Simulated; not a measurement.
# Ru2Lu2, revPBE: a self-consistent calculation at fixed positions

Program: an electronic-structure code (development build), plane waves with its own PAW datasets. The cell is a slab in vacuum. It was generated, and needn't be a real material.

## Input

Lengths are in Å, energies in eV and positions fractional. Keys for the starting density, mixing and convergence are left out.

```yaml
crystal:
  lattice:
    - [3.358001, 0.0, 0.0]
    - [-0.003968, 3.286215, 0.0]
    - [0.0, 0.0, 21.9626362]
  atoms:
    - { symbol: Ru, position: [0.474497, 0.486785, 0.38702094] }
    - { symbol: Ru, position: [0.47097, 0.488775, 0.53497326] }
    - { symbol: Lu, position: [0.053138, 0.964592, 0.45395009] }
    - { symbol: Lu, position: [0.036601, 0.950448, 0.61297907] }
kpoints:
  mp_grid: { grid: [5, 6, 1], shift: [0.5, 0.5, 0.0] }
magnetization:
  spin_polarized: false
scf:
  occupations: { method: fermi_dirac }
  lower_state_search: "off"
hamiltonian:
  pseudopotentials: { kind: paw }
  xc: revpbe
efield:
  axis: 3
  dipole_correction: true
basis:
  ecutwfc: 420
```

## Result

- Free energy: -41248.4844 eV per cell, -10312.1211 eV per atom (its zero depends on the PAW datasets)
- Energy extrapolated to zero smearing: -41248.3928 eV per cell
- Valence electrons: 82
- k-points at the start of the run: 15
- Spin: not polarised

Electrons near each atom are the smooth valence density's integral over a sphere (radii in Å: Ru 1.40, Lu 1.40). The spheres may overlap, only waves up to 11 Å⁻¹ are summed, and the values aren't ionic charges.

| Atom | Electrons |
|---|---|
| Ru 1 | 14.99 |
| Ru 2 | 15.11 |
| Lu 3 | 23.24 |
| Lu 4 | 22.95 |

Long-wave Fourier components of the smooth valence density, as the integral over the cell of the density times exp(-iG·r), in electrons:

| h k l | d, Å | Re | Im |
|---|---|---|---|
| 0 0 1 | 21.963 | -70.0 | 2.19 |
| 0 0 2 | 10.981 | 40.1 | -1.98 |
| 0 0 3 | 7.321 | -6.64 | -1.47 |
| 0 0 4 | 5.491 | -16.4 | 7.03 |
| 0 0 5 | 4.393 | 22.3 | -12.3 |
| 0 0 6 | 3.660 | -14.0 | 14.9 |
| 1 0 0 | 3.358 | 14.0 | -13.8 |
| 1 0 1 | 3.319 | -11.5 | 23.0 |
| 1 0 -1 | 3.319 | -12.1 | 1.14 |
| 0 1 0 | 3.286 | 13.9 | 7.91 |
| 0 1 1 | 3.250 | -14.6 | 3.82 |
| 0 1 -1 | 3.250 | -8.97 | -17.1 |
| 1 0 2 | 3.211 | 6.09 | -21.0 |
| 1 0 -2 | 3.211 | 6.06 | 5.90 |

This state isn't known to be the ground state.
